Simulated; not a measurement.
# Yb2Gd2Tl2, PBE: a self-consistent calculation at fixed positions

Program: an electronic-structure code (development build), plane waves with its own PAW datasets. The cell is a known structure type with other elements put in, then strained and with its atoms displaced. It was generated, and needn't be a real material.

## Input

Lengths are in Å, energies in eV and positions fractional. Keys for the starting density, mixing and convergence are left out.

```yaml
crystal:
  lattice:
    - [2.403805, 4.204947, -0.150257]
    - [-2.612438, 4.325402, -0.095975]
    - [-0.08729, -0.228609, 7.972859]
  atoms:
    - { symbol: Yb, position: [0.008957, 0.007109, 0.248754] }
    - { symbol: Yb, position: [0.021062, 0.967561, 0.768862] }
    - { symbol: Gd, position: [0.352624, 0.337835, 0.066557] }
    - { symbol: Gd, position: [0.637826, 0.701954, 0.573225] }
    - { symbol: Tl, position: [0.343892, 0.324558, 0.472001] }
    - { symbol: Tl, position: [0.662163, 0.656758, 0.998043] }
kpoints:
  mp_grid: { grid: [4, 4, 3], shift: [0.5, 0.0, 0.0] }
magnetization:
  spin_polarized: false
scf:
  occupations: { method: fermi_dirac }
  lower_state_search: "off"
hamiltonian:
  pseudopotentials: { kind: paw }
  xc: pbe
basis:
  ecutwfc: 420
```

## Result

- Free energy: -69129.2845 eV per cell, -11521.5474 eV per atom (its zero depends on the PAW datasets)
- Energy extrapolated to zero smearing: -69128.3746 eV per cell
- Valence electrons: 110
- k-points at the start of the run: 24
- Spin: not polarised

Electrons near each atom are the smooth valence density's integral over a sphere (radii in Å: Yb 1.40, Gd 1.40, Tl 1.40). The spheres may overlap, only waves up to 11 Å⁻¹ are summed, and the values aren't ionic charges.

| Atom | Electrons |
|---|---|
| Yb 1 | 22.04 |
| Yb 2 | 22.03 |
| Gd 3 | 16.02 |
| Gd 4 | 15.97 |
| Tl 5 | 11.51 |
| Tl 6 | 11.55 |

Long-wave Fourier components of the smooth valence density, as its integral over the cell times exp(-iG·r), in electrons:

| h k l | d, Å | Re | Im |
|---|---|---|---|
| 0 0 1 | 7.961 | 3.30 | -1.46 |
| 0 1 0 | 4.415 | 18.1 | 3.94 |
| 1 1 0 | 4.256 | 18.1 | 0.27 |
| 1 0 0 | 4.228 | 11.8 | -3.97 |
| 0 0 2 | 3.981 | -3.39 | -12.4 |
| 0 1 -1 | 3.876 | 14.4 | -6.37 |
| 1 1 -1 | 3.848 | -2.94 | 5.49 |
| 0 1 1 | 3.846 | -17.0 | -4.04 |
| 1 0 -1 | 3.812 | 11.1 | -3.47 |
| 1 1 1 | 3.666 | 12.0 | 4.44 |
| 1 0 1 | 3.660 | -5.13 | -3.54 |
| 1 1 -2 | 2.996 | -42.2 | -8.63 |
| 1 0 -2 | 2.972 | -49.8 | -9.49 |
| 0 1 -2 | 2.970 | -46.4 | -11.3 |

This state isn't known to be the ground state.
